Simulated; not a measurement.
# Ru3C2Er, revPBE: a self-consistent calculation at fixed positions

Program: an electronic-structure code (development build), plane waves with its own PAW datasets. The cell is a known structure type with other elements put in, at an estimated volume. It was generated, and needn't be a real material.

## Input

Lengths are in Å, energies in eV and positions fractional. Keys for the starting density, mixing and convergence are left out.

```yaml
crystal:
  lattice:
    - [5.47613, 0.0, 0.0]
    - [-2.738065, 4.742469, 0.0]
    - [0.0, 0.0, 3.041194]
  atoms:
    - { symbol: Ru, position: [0.5, 0.0, 0.5] }
    - { symbol: Ru, position: [0.5, 0.5, 0.5] }
    - { symbol: Ru, position: [0.0, 0.5, 0.5] }
    - { symbol: C, position: [0.3333, 0.6667, 0.0] }
    - { symbol: C, position: [0.6666, 0.3333, 0.0] }
    - { symbol: Er, position: [0.0, 0.0, 0.0] }
kpoints:
  mp_grid: { grid: [4, 4, 6], shift: [0.0, 0.0, 0.5] }
magnetization:
  spin_polarized: false
scf:
  occupations: { method: fermi_dirac, width: 0.029 }
  lower_state_search: "off"
hamiltonian:
  pseudopotentials: { kind: paw }
  xc: revpbe
basis:
  ecutwfc: 420
```

## Result

- Free energy: -30249.0380 eV per cell, -5041.5063 eV per atom (its zero depends on the PAW datasets)
- Energy extrapolated to zero smearing: -30248.9988 eV per cell
- Valence electrons: 78
- k-points at the start of the run: 21
- Spin: not polarised

Electrons near each atom are the smooth valence density's integral over a sphere (radii in Å: Ru 1.40, C 1.06, Er 1.40). The spheres may overlap, only waves up to 11 Å⁻¹ are summed, and the values aren't ionic charges.

| Atom | Electrons |
|---|---|
| Ru 1 | 15.44 |
| Ru 2 | 15.44 |
| Ru 3 | 15.44 |
| C 4 | 3.79 |
| C 5 | 3.79 |
| Er 6 | 20.09 |

Long-wave Fourier components of the smooth valence density, as its integral over the cell times exp(-iG·r), in electrons:

| h k l | d, Å | Re | Im |
|---|---|---|---|
| 0 1 0 | 4.742 | 2.13 | 0.00 |
| 1 0 0 | 4.742 | 2.12 | 0.00 |
| 1 -1 0 | 4.742 | 2.12 | 0.00 |
| 0 0 1 | 3.041 | -10.0 | 0.00 |
| 1 1 0 | 2.738 | 8.73 | 0.00 |
| 1 -2 0 | 2.738 | 8.73 | 0.00 |
| 2 -1 0 | 2.738 | 8.73 | 0.00 |
| 0 1 1 | 2.560 | 19.3 | 0.00 |
| 0 1 -1 | 2.560 | 19.3 | 0.00 |
| 1 0 1 | 2.560 | 19.3 | 0.00 |
| 1 0 -1 | 2.560 | 19.3 | 0.00 |
| 1 -1 1 | 2.560 | 19.3 | 0.00 |
| 1 -1 -1 | 2.560 | 19.3 | 0.00 |
| 0 2 0 | 2.371 | 32.7 | 0.00 |

This state isn't known to be the ground state.
